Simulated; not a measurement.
# La2Co2F6, a composed functional: a self-consistent calculation at fixed positions

Program: an electronic-structure code (development build), plane waves with its own PAW datasets. The cell is a known structure type with other elements put in, at an estimated volume. It was generated, and needn't be a real material.

## Input

Lengths are in Å, energies in eV and positions fractional. Keys for the starting density, mixing and convergence are left out.

```yaml
crystal:
  lattice:
    - [2.75115643, 1.58838013, 4.47795203]
    - [-2.75115643, 1.58838013, 4.47795203]
    - [0.0, -3.17676027, 4.47795203]
  atoms:
    - { symbol: La, position: [0.25, 0.25, 0.25] }
    - { symbol: La, position: [0.75, 0.75, 0.75] }
    - { symbol: Co, position: [0.0, 0.0, 0.0] }
    - { symbol: Co, position: [0.5, 0.5, 0.5] }
    - { symbol: F, position: [0.7781, 0.7219, 0.25] }
    - { symbol: F, position: [0.25, 0.7781, 0.7219] }
    - { symbol: F, position: [0.7219, 0.25, 0.7781] }
    - { symbol: F, position: [0.2219, 0.2781, 0.75] }
    - { symbol: F, position: [0.75, 0.2219, 0.2781] }
    - { symbol: F, position: [0.2781, 0.75, 0.2219] }
kpoints:
  mp_grid: { grid: [4, 4, 4], shift: [0.0, 0.0, 0.0] }
magnetization:
  spin_polarized: false
scf:
  occupations: { method: fermi_dirac }
  lower_state_search: "off"
hamiltonian:
  pseudopotentials: { kind: paw }
  xc: { exchange: rpw86, correlation: pbe }
basis:
  ecutwfc: 420
```

## Result

- Free energy: -27811.1485 eV per cell, -2781.1149 eV per atom (its zero depends on the PAW datasets)
- Energy extrapolated to zero smearing: -27810.9823 eV per cell
- Valence electrons: 98
- k-points at the start of the run: 13
- Spin: not polarised

Electrons near each atom are the smooth valence density's integral over a sphere (radii in Å: La 1.40, Co 1.39, F 0.96). The spheres may overlap, only waves up to 11 Å⁻¹ are summed, and the values aren't ionic charges.

| Atom | Electrons |
|---|---|
| La 1 | 8.28 |
| La 2 | 8.28 |
| Co 3 | 17.64 |
| Co 4 | 17.64 |
| F 5 | 6.79 |
| F 6 | 6.79 |
| F 7 | 6.79 |
| F 8 | 6.79 |
| F 9 | 6.79 |
| F 10 | 6.79 |

Long-wave Fourier components of the smooth valence density, as its integral over the cell times exp(-iG·r), in electrons:

| h k l | d, Å | Re | Im |
|---|---|---|---|
| 1 0 1 | 3.886 | 28.3 | 0.00 |
| 0 1 1 | 3.886 | 28.3 | 0.00 |
| 1 1 0 | 3.886 | 28.3 | 0.00 |
| 1 0 -1 | 2.751 | 20.5 | 0.00 |
| 0 1 -1 | 2.751 | 20.5 | 0.00 |
| 1 -1 0 | 2.751 | 20.5 | 0.00 |
| 1 1 2 | 2.745 | 21.1 | 0.00 |
| 2 1 1 | 2.745 | 21.1 | 0.00 |
| 1 2 1 | 2.745 | 21.1 | 0.00 |
| 0 1 2 | 2.344 | 6.49 | 0.00 |
| 1 0 2 | 2.344 | -6.49 | 0.00 |
| 1 2 0 | 2.344 | 6.49 | 0.00 |
| 2 0 1 | 2.344 | 6.49 | 0.00 |
| 2 1 0 | 2.344 | -6.49 | 0.00 |

This state isn't known to be the ground state.
